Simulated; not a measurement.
# HoP, PBE: a self-consistent calculation at fixed positions

Program: an electronic-structure code (development build), plane waves with its own PAW datasets. The cell is a known structure type with other elements put in, then strained and with its atoms displaced. It was generated, and needn't be a real material.

## Input

Lengths are in Å, energies in eV and positions fractional. Keys for the starting density, mixing and convergence are left out.

```yaml
crystal:
  lattice:
    - [-0.036286, 2.787577, 2.769982]
    - [2.759754, -0.026609, 2.760305]
    - [2.75677, 2.774915, -0.023624]
  atoms:
    - { symbol: Ho, position: [0.018294, 0.979711, 0.005275] }
    - { symbol: P, position: [0.487079, 0.556011, 0.499581] }
kpoints:
  mp_grid: { grid: [6, 6, 6], shift: [0.0, 0.5, 0.0] }
magnetization:
  spin_polarized: false
scf:
  occupations: { method: fermi_dirac, width: 0.0293 }
  lower_state_search: "off"
hamiltonian:
  pseudopotentials: { kind: paw }
  xc: pbe
basis:
  ecutwfc: 420
```

## Result

- Free energy: -12074.8029 eV per cell, -6037.4015 eV per atom (its zero depends on the PAW datasets)
- Energy extrapolated to zero smearing: -12074.7540 eV per cell
- Valence electrons: 26
- k-points at the start of the run: 108
- Spin: not polarised

Electrons near each atom are the smooth valence density's integral over a sphere (radii in Å: Ho 1.40, P 1.39). The spheres may overlap, only waves up to 11 Å⁻¹ are summed, and the values aren't ionic charges.

| Atom | Electrons |
|---|---|
| Ho 1 | 19.03 |
| P 2 | 4.65 |

Long-wave Fourier components of the smooth valence density, as its integral over the cell times exp(-iG·r), in electrons:

| h k l | d, Å | Re | Im |
|---|---|---|---|
| 1 0 0 | 3.236 | 12.0 | -1.82 |
| 0 1 0 | 3.220 | 12.1 | 2.58 |
| 0 0 1 | 3.216 | 12.1 | -0.48 |
| 1 1 1 | 3.180 | 12.1 | 0.28 |
| 1 0 1 | 2.794 | 14.3 | -1.75 |
| 1 1 0 | 2.777 | 14.3 | -0.27 |
| 0 1 1 | 2.776 | 14.2 | 0.66 |
| 1 -1 0 | 1.984 | 9.24 | -2.11 |
| 1 0 -1 | 1.975 | 9.44 | -0.73 |
| 0 1 -1 | 1.975 | 9.35 | 1.38 |
| 2 1 1 | 1.965 | 9.32 | -1.29 |
| 1 1 2 | 1.956 | 9.32 | -0.55 |
| 1 2 1 | 1.952 | 9.22 | 0.83 |
| 1 -1 1 | 1.690 | 7.23 | -2.02 |

This state isn't known to be the ground state.
